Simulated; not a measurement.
# Cl4Se4Nb2, a composed functional +U: a self-consistent calculation at fixed positions

Program: an electronic-structure code (development build), plane waves with its own PAW datasets. The cell is a slab in vacuum. It was generated, and needn't be a real material.

## Input

Lengths are in Å, energies in eV and positions fractional. Keys for the starting density, mixing and convergence are left out.

```yaml
crystal:
  lattice:
    - [7.303841, 0.0, 0.0]
    - [-2.316169, 5.93434, 0.0]
    - [0.0, 0.0, 21.80964109]
  atoms:
    - { symbol: Cl, position: [0.40662, 0.197249, 0.61026411] }
    - { symbol: Cl, position: [0.822991, 0.319828, 0.4276402] }
    - { symbol: Se, position: [0.819121, 0.643416, 0.54042105] }
    - { symbol: Se, position: [0.454558, 0.918123, 0.48238643] }
    - { symbol: Cl, position: [0.247728, 0.152447, 0.38988761] }
    - { symbol: Cl, position: [0.785138, 0.785084, 0.3897359] }
    - { symbol: Se, position: [0.98476, 0.017647, 0.52421575] }
    - { symbol: Se, position: [0.273252, 0.556721, 0.51147016] }
    - { symbol: Nb, position: [0.203798, 0.871519, 0.58905218] }
    - { symbol: Nb, position: [0.043742, 0.708024, 0.44142167] }
kpoints:
  mp_grid: { grid: [3, 3, 1], shift: [0.0, 0.5, 0.0] }
magnetization:
  spin_polarized: false
scf:
  occupations: { method: fermi_dirac }
  lower_state_search: "off"
hamiltonian:
  pseudopotentials: { kind: paw }
  xc:
    exchange: { pbe: { weight: 1.0, kappa: 1.264, mu: 0.2449 } }
    correlation: pbesol
  hubbard:
    projectors: all-electron-ortho-atomic
    sites: [{ species: Nb, l: d, u_eff: 2.84 }]
efield:
  axis: 3
  dipole_correction: true
basis:
  ecutwfc: 420
```

## Result

- Free energy: -35502.0204 eV per cell, -3550.2020 eV per atom (its zero depends on the PAW datasets)
- Energy extrapolated to zero smearing: -35502.0071 eV per cell
- Valence electrons: 118
- k-points at the start of the run: 5
- Spin: not polarised

Electrons near each atom are the smooth valence density's integral over a sphere (radii in Å: Cl 1.28, Se 1.40, Nb 1.40). The spheres may overlap, only waves up to 11 Å⁻¹ are summed, and the values aren't ionic charges.

| Atom | Electrons |
|---|---|
| Cl 1 | 6.41 |
| Cl 2 | 6.21 |
| Se 3 | 15.06 |
| Se 4 | 14.92 |
| Cl 5 | 6.12 |
| Cl 6 | 6.20 |
| Se 7 | 15.09 |
| Se 8 | 15.09 |
| Nb 9 | 11.43 |
| Nb 10 | 11.02 |

Eigenvalues of the Hubbard occupation matrices (for one spin):

- Nb 9 4d: 0.15 0.21 0.38 0.45 0.84
- Nb 10 4d: 0.25 0.34 0.36 0.43 0.44

Long-wave Fourier components of the smooth valence density, as the integral over the cell of the density times exp(-iG·r), in electrons:

| h k l | d, Å | Re | Im |
|---|---|---|---|
| 0 0 1 | 21.810 | -108 | 0.35 |
| 0 0 2 | 10.905 | 80.6 | -1.82 |
| 0 0 3 | 7.270 | -48.5 | 4.74 |
| 1 0 0 | 6.804 | 17.3 | -15.6 |
| 1 0 1 | 6.495 | -10.3 | 11.4 |
| 1 0 -1 | 6.495 | -22.2 | 16.1 |
| 0 1 0 | 5.934 | 13.2 | 29.1 |
| 1 0 2 | 5.772 | 4.39 | -6.87 |
| 1 0 -2 | 5.772 | 22.0 | -11.6 |
| 0 1 1 | 5.726 | -11.8 | -26.7 |
| 0 1 -1 | 5.726 | -10.1 | -30.1 |
| 1 -1 0 | 5.591 | -0.39 | -19.4 |
| 0 0 4 | 5.452 | 22.3 | -8.36 |
| 1 -1 1 | 5.416 | 6.90 | 15.6 |

This state isn't known to be the ground state.
